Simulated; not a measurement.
# Ge2BaAl2, a composed functional: a self-consistent calculation at fixed positions

Program: an electronic-structure code (development build), plane waves with its own PAW datasets. The cell is strained, with displaced atoms. It was generated, and needn't be a real material.

## Input

Lengths are in Å, energies in eV and positions fractional. Keys for the starting density, mixing and convergence are left out.

```yaml
crystal:
  lattice:
    - [-0.005121, 4.169745, -0.021724]
    - [4.184792, -0.005121, -0.013003]
    - [2.110736, 2.117228, -6.772509]
  atoms:
    - { symbol: Ge, position: [0.356728, 0.33789, 0.28655] }
    - { symbol: Ge, position: [0.64517, 0.649572, 0.716218] }
    - { symbol: Ba, position: [0.007297, 0.952307, 0.006974] }
    - { symbol: Al, position: [0.690787, 0.266405, 0.467435] }
    - { symbol: Al, position: [0.23972, 0.751261, 0.499287] }
kpoints:
  mp_grid: { grid: [5, 5, 3], shift: [0.0, 0.0, 0.5] }
magnetization:
  spin_polarized: false
scf:
  occupations: { method: gaussian, width: 0.0749 }
  lower_state_search: "off"
hamiltonian:
  pseudopotentials: { kind: paw }
  xc: { exchange: r2scan, correlation: pbesol }
basis:
  ecutwfc: 500
```

## Result

- Free energy: -15677.8656 eV per cell, -3135.5731 eV per atom (its zero depends on the PAW datasets)
- Energy extrapolated to zero smearing: -15677.8645 eV per cell
- Valence electrons: 44
- k-points at the start of the run: 38
- Spin: not polarised

Electrons near each atom are the smooth valence density's integral over a sphere (radii in Å: Ge 1.40, Ba 1.40, Al 1.40). The spheres may overlap, only waves up to 11 Å⁻¹ are summed, and the values aren't ionic charges.

| Atom | Electrons |
|---|---|
| Ge 1 | 13.41 |
| Ge 2 | 13.13 |
| Ba 3 | 7.35 |
| Al 4 | 2.30 |
| Al 5 | 2.23 |

Long-wave Fourier components of the smooth valence density, as its integral over the cell times exp(-iG·r), in electrons:

| h k l | d, Å | Re | Im |
|---|---|---|---|
| 0 0 1 | 6.755 | -2.23 | -0.72 |
| 0 1 1 | 4.004 | -10.7 | 0.86 |
| 1 0 1 | 3.996 | -8.61 | -0.06 |
| 0 1 0 | 3.990 | -7.82 | 1.01 |
| 1 0 0 | 3.973 | -9.20 | -0.24 |
| 0 0 2 | 3.377 | -13.3 | 0.24 |
| 1 0 2 | 3.075 | 20.9 | -1.11 |
| 0 1 2 | 3.075 | 20.7 | 1.18 |
| 0 1 -1 | 3.056 | 21.8 | 2.01 |
| 1 0 -1 | 3.044 | 21.3 | 0.02 |
| 1 -1 0 | 2.957 | 21.6 | -2.29 |
| 1 1 1 | 2.950 | 21.7 | 0.89 |
| 1 1 2 | 2.715 | 0.89 | 0.61 |
| 1 -1 1 | 2.712 | -2.28 | -0.56 |

This state isn't known to be the ground state.
